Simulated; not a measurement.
# I2O6Li2As3Sb3, a composed functional: a self-consistent calculation at fixed positions

Program: an electronic-structure code (development build), plane waves with its own PAW datasets. The cell is a stack of two films. It was generated, and needn't be a real material.

## Input

Lengths are in Å, energies in eV and positions fractional. Keys for the starting density, mixing and convergence are left out.

```yaml
crystal:
  lattice:
    - [4.564026, 0.065484, -0.065745]
    - [0.173475, -5.588975, 0.070601]
    - [-0.161618, -0.152322, 11.475371]
  atoms:
    - { symbol: I, position: [0.488037, 0.048221, 0.387181] }
    - { symbol: I, position: [0.987013, 0.01974, 0.069161] }
    - { symbol: O, position: [0.740237, 0.721917, 0.096139] }
    - { symbol: O, position: [0.12808, 0.87928, 0.222351] }
    - { symbol: O, position: [0.700147, 0.67505, 0.371709] }
    - { symbol: O, position: [0.224255, 0.395622, 0.347767] }
    - { symbol: O, position: [0.720423, 0.178579, 0.235757] }
    - { symbol: O, position: [0.168413, 0.359843, 0.053968] }
    - { symbol: Li, position: [0.455241, 0.5646, 0.220281] }
    - { symbol: Li, position: [0.993637, 0.506843, 0.190054] }
    - { symbol: As, position: [0.595186, 0.187377, 0.550136] }
    - { symbol: As, position: [0.090432, 0.694386, 0.704704] }
    - { symbol: As, position: [0.571498, 0.113725, 0.877244] }
    - { symbol: Sb, position: [0.554505, 0.642909, 0.556615] }
    - { symbol: Sb, position: [0.015564, 0.203485, 0.711998] }
    - { symbol: Sb, position: [0.498883, 0.694358, 0.877178] }
kpoints:
  mp_grid: { grid: [4, 3, 2], shift: [0.5, 0.5, 0.5] }
magnetization:
  spin_polarized: false
scf:
  occupations: { method: fermi_dirac }
  lower_state_search: "off"
hamiltonian:
  pseudopotentials: { kind: paw }
  xc:
    exchange: { pbe: { weight: 1.0, kappa: 1.181, mu: 0.1341 } }
    correlation: { pbe: { weight: 1.0, beta: 0.0309 } }
basis:
  ecutwfc: 420
```

## Result

- Free energy: -52448.9789 eV per cell, -3278.0612 eV per atom (its zero depends on the PAW datasets)
- Energy extrapolated to zero smearing: -52448.8388 eV per cell
- Valence electrons: 166
- k-points at the start of the run: 12
- Spin: not polarised

Electrons near each atom are the smooth valence density's integral over a sphere (radii in Å: I 1.40, O 0.95, Li 1.40, As 1.40, Sb 1.40). The spheres may overlap, only waves up to 11 Å⁻¹ are summed, and the values aren't ionic charges.

| Atom | Electrons |
|---|---|
| I 1 | 15.28 |
| I 2 | 15.14 |
| O 3 | 5.56 |
| O 4 | 5.53 |
| O 5 | 5.45 |
| O 6 | 5.41 |
| O 7 | 5.44 |
| O 8 | 5.49 |
| Li 9 | 2.95 |
| Li 10 | 3.36 |
| As 11 | 14.69 |
| As 12 | 14.03 |
| As 13 | 14.05 |
| Sb 14 | 13.07 |
| Sb 15 | 13.03 |
| Sb 16 | 13.07 |

Long-wave Fourier components of the smooth valence density, as its integral over the cell times exp(-iG·r), in electrons:

| h k l | d, Å | Re | Im |
|---|---|---|---|
| 0 0 1 | 11.469 | -5.49 | 8.31 |
| 0 0 2 | 5.734 | -0.78 | -3.25 |
| 0 1 0 | 5.590 | 19.6 | -2.21 |
| 0 1 1 | 5.077 | 5.73 | -2.12 |
| 0 1 -1 | 4.974 | 11.8 | 11.7 |
| 1 0 0 | 4.562 | -17.4 | 9.63 |
| 1 0 -1 | 4.282 | 20.9 | -1.74 |
| 1 0 1 | 4.197 | 24.2 | -4.71 |
| 0 1 2 | 4.056 | 6.94 | 3.06 |
| 0 1 -2 | 3.952 | 3.36 | -11.2 |
| 0 0 3 | 3.823 | 1.58 | -4.23 |
| 1 0 -2 | 3.622 | -27.2 | 54.7 |
| 1 1 0 | 3.565 | 1.15 | 7.34 |
| 1 0 2 | 3.521 | -26.1 | -28.0 |

This state isn't known to be the ground state.
